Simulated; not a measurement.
# LaRu2Si2, LDA with spin-orbit coupling: a self-consistent calculation at fixed positions

Program: an electronic-structure code (development build), plane waves with its own PAW datasets. The cell matches entry 1538187 of the Crystallography Open Database, at 1.041 times its volume per atom.

## Input

Lengths are in Å, energies in eV and positions fractional. Keys for the starting density, mixing and convergence are left out.

```yaml
crystal:
  lattice:
    - [0.0, 4.276586, 0.0]
    - [4.276586, 0.0, 0.0]
    - [2.138293, 2.138293, -5.042492]
  atoms:
    - { symbol: La, position: [0.0, 0.0, 0.0] }
    - { symbol: Ru, position: [0.75, 0.25, 0.5], spin: 2, spin_axis: [0.36367, 0.36367, -0.8576] }
    - { symbol: Ru, position: [0.25, 0.75, 0.5], spin: 2, spin_axis: [0.36367, 0.36367, -0.8576] }
    - { symbol: Si, position: [0.375, 0.375, 0.25] }
    - { symbol: Si, position: [0.625, 0.625, 0.75] }
kpoints:
  mp_grid: { grid: [5, 5, 4], shift: [0.0, 0.0, 0.5] }
magnetization:
  noncollinear: true
  spin_orbit: true
scf:
  occupations: { method: fermi_dirac }
hamiltonian:
  pseudopotentials: { kind: paw_fr }
  xc: lda
basis:
  ecutwfc: 420
```

## Result

- Free energy: -18822.0704 eV per cell, -3764.4141 eV per atom (its zero depends on the PAW datasets)
- Energy extrapolated to zero smearing: -18822.0142 eV per cell
- Valence electrons: 51
- k-points at the start of the run: 30
- Spin: spinor wavefunctions, with every site's spin moment under 0.01 μB

Electrons near each atom are the smooth valence density's integral over a sphere (radii in Å: La 1.40, Ru 1.40, Si 1.40). The spheres may overlap, only waves up to 11 Å⁻¹ are summed, and the values aren't ionic charges.

| Atom | Electrons |
|---|---|
| La 1 | 8.21 |
| Ru 2 | 15.23 |
| Ru 3 | 15.23 |
| Si 4 | 3.67 |
| Si 5 | 3.67 |

Long-wave Fourier components of the smooth valence density, as its integral over the cell times exp(-iG·r), in electrons:

| h k l | d, Å | Re | Im |
|---|---|---|---|
| 0 0 1 | 5.043 | -19.2 | 0.00 |
| 0 1 0 | 3.937 | 3.16 | 0.00 |
| 0 1 1 | 3.937 | 3.16 | 0.00 |
| 1 0 0 | 3.937 | 3.16 | 0.00 |
| 1 0 1 | 3.937 | 3.16 | 0.00 |
| 1 1 1 | 3.024 | -13.2 | 0.00 |
| 1 -1 0 | 3.024 | -13.2 | 0.00 |
| 0 1 2 | 2.643 | 4.13 | 0.00 |
| 0 1 -1 | 2.643 | 4.12 | 0.00 |
| 1 0 2 | 2.643 | 4.13 | 0.00 |
| 1 0 -1 | 2.643 | 4.12 | 0.00 |
| 1 1 0 | 2.593 | 19.5 | 0.00 |
| 1 1 2 | 2.593 | 19.6 | 0.00 |
| 1 -1 1 | 2.593 | 19.5 | 0.00 |

This state isn't known to be the ground state.
